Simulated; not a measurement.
# Tb2Bi4Cl2O8, r2SCAN +U: a self-consistent calculation at fixed positions

Program: an electronic-structure code (development build), plane waves with its own PAW datasets. The cell is a slab in vacuum. It was generated, and needn't be a real material.

## Input

Lengths are in Å, energies in eV and positions fractional. Keys for the starting density, mixing and convergence are left out.

```yaml
crystal:
  lattice:
    - [3.898021, 0.0, 0.0]
    - [-0.004392, -9.74393, 0.0]
    - [0.0, 0.0, 16.914565]
  atoms:
    - { symbol: Tb, position: [0.971491, 0.932403, 0.085024] }
    - { symbol: Tb, position: [0.008669, 0.769054, 0.300598] }
    - { symbol: Bi, position: [0.515913, 0.621106, 0.127726] }
    - { symbol: Bi, position: [0.53157, 0.464311, 0.343175] }
    - { symbol: Bi, position: [0.509463, 0.253774, 0.039782] }
    - { symbol: Bi, position: [0.477724, 0.087896, 0.251758] }
    - { symbol: Cl, position: [0.01506, 0.333345, 0.191696] }
    - { symbol: Cl, position: [0.017335, 0.184055, 0.401915] }
    - { symbol: O, position: [0.545466, 0.799106, 0.05672] }
    - { symbol: O, position: [0.507668, 0.632742, 0.254167] }
    - { symbol: O, position: [0.008015, 0.715993, 0.151171] }
    - { symbol: O, position: [0.007417, 0.567342, 0.368722] }
    - { symbol: O, position: [0.496791, 0.07428, 0.123281] }
    - { symbol: O, position: [0.503343, 0.906715, 0.323514] }
    - { symbol: O, position: [0.000653, 0.138934, 0.01555] }
    - { symbol: O, position: [0.986702, 0.97439, 0.226444] }
kpoints:
  mp_grid: { grid: [5, 2, 1], shift: [0.5, 0.0, 0.0] }
magnetization:
  spin_polarized: false
scf:
  occupations: { method: fermi_dirac }
hamiltonian:
  pseudopotentials: { kind: paw }
  xc: r2scan
  hubbard:
    projectors: all-electron-ortho-atomic
    sites: [{ species: Tb, l: f, u_eff: 2.25 }]
basis:
  ecutwfc: 500
```

## Result

- Free energy: -76270.4357 eV per cell, -4766.9022 eV per atom (its zero depends on the PAW datasets)
- Energy extrapolated to zero smearing: -76270.4262 eV per cell
- Valence electrons: 160
- k-points at the start of the run: 6
- Spin: not polarised

Electrons near each atom are the smooth valence density's integral over a sphere (radii in Å: Tb 1.40, Bi 1.40, Cl 1.28, O 0.95). The spheres may overlap, only waves up to 11 Å⁻¹ are summed, and the values aren't ionic charges.

| Atom | Electrons |
|---|---|
| Tb 1 | 16.75 |
| Tb 2 | 16.67 |
| Bi 3 | 12.87 |
| Bi 4 | 12.58 |
| Bi 5 | 12.57 |
| Bi 6 | 12.73 |
| Cl 7 | 6.18 |
| Cl 8 | 6.13 |
| O 9 | 5.71 |
| O 10 | 5.72 |
| O 11 | 5.72 |
| O 12 | 5.67 |
| O 13 | 5.69 |
| O 14 | 5.66 |
| O 15 | 5.61 |
| O 16 | 5.70 |

Eigenvalues of the Hubbard occupation matrices (for one spin):

- Tb 1 4f: 0.01 0.02 0.05 1.00 1.00 1.00 1.00
- Tb 2 4f: 0.02 0.02 0.06 1.00 1.00 1.00 1.00

Long-wave Fourier components of the smooth valence density, as its integral over the cell times exp(-iG·r), in electrons:

| h k l | d, Å | Re | Im |
|---|---|---|---|
| 0 0 1 | 16.915 | 36.2 | -112 |
| 0 1 0 | 9.744 | 17.0 | 13.8 |
| 0 0 2 | 8.457 | -22.7 | -17.7 |
| 0 1 1 | 8.443 | 39.9 | -9.77 |
| 0 1 -1 | 8.443 | 1.05 | 6.18 |
| 0 1 2 | 6.387 | 8.36 | -38.9 |
| 0 1 -2 | 6.387 | 0.31 | -2.42 |
| 0 0 3 | 5.638 | 27.6 | -20.2 |
| 0 1 3 | 4.880 | -3.68 | -1.34 |
| 0 1 -3 | 4.880 | 2.65 | -2.33 |
| 0 2 0 | 4.872 | -3.47 | -12.1 |
| 0 2 1 | 4.682 | -18.2 | -5.44 |
| 0 2 -1 | 4.682 | -0.08 | 1.10 |
| 0 0 4 | 4.229 | -9.31 | -41.2 |

This state isn't known to be the ground state.
